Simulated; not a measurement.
# W2Zn4, r2SCAN: a self-consistent calculation at fixed positions

Program: an electronic-structure code (development build), plane waves with its own PAW datasets. The cell is a crystal's, with a point defect. It was generated, and needn't be a real material.

## Input

Lengths are in Å, energies in eV and positions fractional. Keys for the starting density, mixing and convergence are left out.

```yaml
crystal:
  lattice:
    - [-0.004098, 3.58892, 3.615439]
    - [3.575185, -0.001132, 3.612473]
    - [3.583544, 3.594312, -0.00949]
  atoms:
    - { symbol: W, position: [0.994018, 0.010529, 0.006183] }
    - { symbol: Zn, position: [0.223203, 0.255286, 0.244376] }
    - { symbol: W, position: [0.617132, 0.634129, 0.626853] }
    - { symbol: Zn, position: [0.12779, 0.606515, 0.625263] }
    - { symbol: Zn, position: [0.644716, 0.60849, 0.125661] }
    - { symbol: Zn, position: [0.626373, 0.11923, 0.645193] }
kpoints:
  mp_grid: { grid: [4, 4, 4], shift: [0.0, 0.5, 0.0] }
magnetization:
  spin_polarized: false
scf:
  occupations: { method: fermi_dirac }
  lower_state_search: "off"
hamiltonian:
  pseudopotentials: { kind: paw }
  xc: r2scan
basis:
  ecutwfc: 500
```

## Result

- Free energy: -34094.4822 eV per cell, -5682.4137 eV per atom (its zero depends on the PAW datasets)
- Energy extrapolated to zero smearing: -34094.4429 eV per cell
- Valence electrons: 76
- k-points at the start of the run: 32
- Spin: not polarised

Electrons near each atom are the smooth valence density's integral over a sphere (radii in Å: W 1.40, Zn 1.40). The spheres may overlap, only waves up to 11 Å⁻¹ are summed, and the values aren't ionic charges.

| Atom | Electrons |
|---|---|
| W 1 | 12.09 |
| Zn 2 | 11.16 |
| W 3 | 12.54 |
| Zn 4 | 11.72 |
| Zn 5 | 11.74 |
| Zn 6 | 11.73 |

Long-wave Fourier components of the smooth valence density, as its integral over the cell times exp(-iG·r), in electrons:

| h k l | d, Å | Re | Im |
|---|---|---|---|
| 0 0 1 | 4.163 | -2.80 | 4.66 |
| 1 0 0 | 4.154 | -1.99 | 5.04 |
| 0 1 0 | 4.150 | -5.26 | 2.52 |
| 1 1 1 | 4.148 | -5.66 | -4.69 |
| 1 1 0 | 3.619 | -1.83 | -1.14 |
| 1 0 1 | 3.592 | 0.12 | -1.43 |
| 0 1 1 | 3.581 | -0.20 | -0.49 |
| 0 1 -1 | 2.552 | 11.8 | -2.13 |
| 1 0 -1 | 2.550 | 11.7 | 3.77 |
| 2 1 1 | 2.547 | 14.8 | -0.27 |
| 1 2 1 | 2.541 | 15.0 | 3.49 |
| 1 1 2 | 2.538 | 14.9 | 0.43 |
| 1 -1 0 | 2.535 | 11.3 | 2.39 |
| 1 1 -1 | 2.182 | 17.5 | -16.9 |

This state isn't known to be the ground state.
